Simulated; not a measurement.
# Se4YbNd3, r2SCAN +U: a self-consistent calculation at fixed positions

Program: an electronic-structure code (development build), plane waves with its own PAW datasets. The cell is a stack of two films. It was generated, and needn't be a real material.

## Input

Lengths are in Å, energies in eV and positions fractional. Keys for the starting density, mixing and convergence are left out.

```yaml
crystal:
  lattice:
    - [4.082683, -0.032405, -0.116904]
    - [2.013278, 3.479239, -0.076476]
    - [-0.403517, -0.071838, 14.93384]
  atoms:
    - { symbol: Se, position: [0.402662, 0.827263, 0.051414], spin: 0.0 }
    - { symbol: Yb, position: [0.038153, 0.557025, 0.162424], spin: 1.0 }
    - { symbol: Nd, position: [0.399614, 0.834017, 0.427035], spin: 3.0 }
    - { symbol: Nd, position: [0.775282, 0.219704, 0.692131], spin: 3.0 }
    - { symbol: Nd, position: [0.175802, 0.555118, 0.925874], spin: 3.0 }
    - { symbol: Se, position: [0.711668, 0.211287, 0.321592], spin: 0.0 }
    - { symbol: Se, position: [0.097834, 0.526639, 0.559729], spin: 0.0 }
    - { symbol: Se, position: [0.305449, 0.980007, 0.807759], spin: 0.0 }
kpoints:
  mp_grid: { grid: [5, 5, 2], shift: [0.5, 0.0, 0.5] }
magnetization:
  spin_polarized: true
scf:
  occupations: { method: fermi_dirac, width: 0.073 }
hamiltonian:
  pseudopotentials: { kind: paw }
  xc: r2scan
  hubbard:
    projectors: atomic
    sites:
      - { species: Nd, l: f, u_eff: 2.43 }
      - { species: Yb, l: f, u_eff: 6.81 }
basis:
  ecutwfc: 500
```

## Result

- Free energy: -57767.3164 eV per cell, -7220.9146 eV per atom (its zero depends on the PAW datasets)
- Energy extrapolated to zero smearing: -57767.2751 eV per cell
- Valence electrons: 130
- k-points at the start of the run: 25
- Spin: collinear
- Total spin moment of the cell: about 11.8 μB

Electrons near each atom are the smooth valence density's integral over a sphere (radii in Å: Se 1.40, Yb 1.40, Nd 1.40). The spheres may overlap, only waves up to 11 Å⁻¹ are summed, and the values aren't ionic charges. The spin moments are the program's own, from other spheres that don't overlap.

| Atom | Electrons | Spin moment, μB |
|---|---|---|
| Se 1 | 15.36 | -0.01 |
| Yb 2 | 22.10 | 0.02 |
| Nd 3 | 11.66 | 3.48 |
| Nd 4 | 11.74 | 3.49 |
| Nd 5 | 11.85 | 3.55 |
| Se 6 | 15.23 | -0.03 |
| Se 7 | 15.18 | -0.05 |
| Se 8 | 15.43 | -0.04 |

Long-wave Fourier components of the smooth valence density, as its integral over the cell times exp(-iG·r), in electrons:

| h k l | d, Å | Re | Im |
|---|---|---|---|
| 0 0 1 | 14.915 | 6.47 | -6.03 |
| 0 0 2 | 7.458 | -2.10 | -6.06 |
| 0 0 3 | 4.972 | -8.31 | -8.55 |
| 0 0 4 | 3.729 | -11.6 | -9.59 |
| 1 0 0 | 3.547 | 8.93 | -21.9 |
| 1 1 0 | 3.497 | -6.07 | 0.75 |
| 0 1 0 | 3.495 | -10.2 | 10.5 |
| 1 0 -1 | 3.485 | -12.7 | -12.6 |
| 1 1 -1 | 3.446 | -18.7 | -10.1 |
| 1 0 1 | 3.418 | 10.4 | -19.9 |
| 0 1 -1 | 3.411 | -5.19 | 3.04 |
| 0 1 1 | 3.395 | 4.91 | 28.9 |
| 1 1 1 | 3.365 | 2.31 | -3.16 |
| 1 0 -2 | 3.259 | -5.88 | 4.14 |

This state isn't known to be the ground state. An open f shell has many self-consistent states, and a run often ends in a higher one.
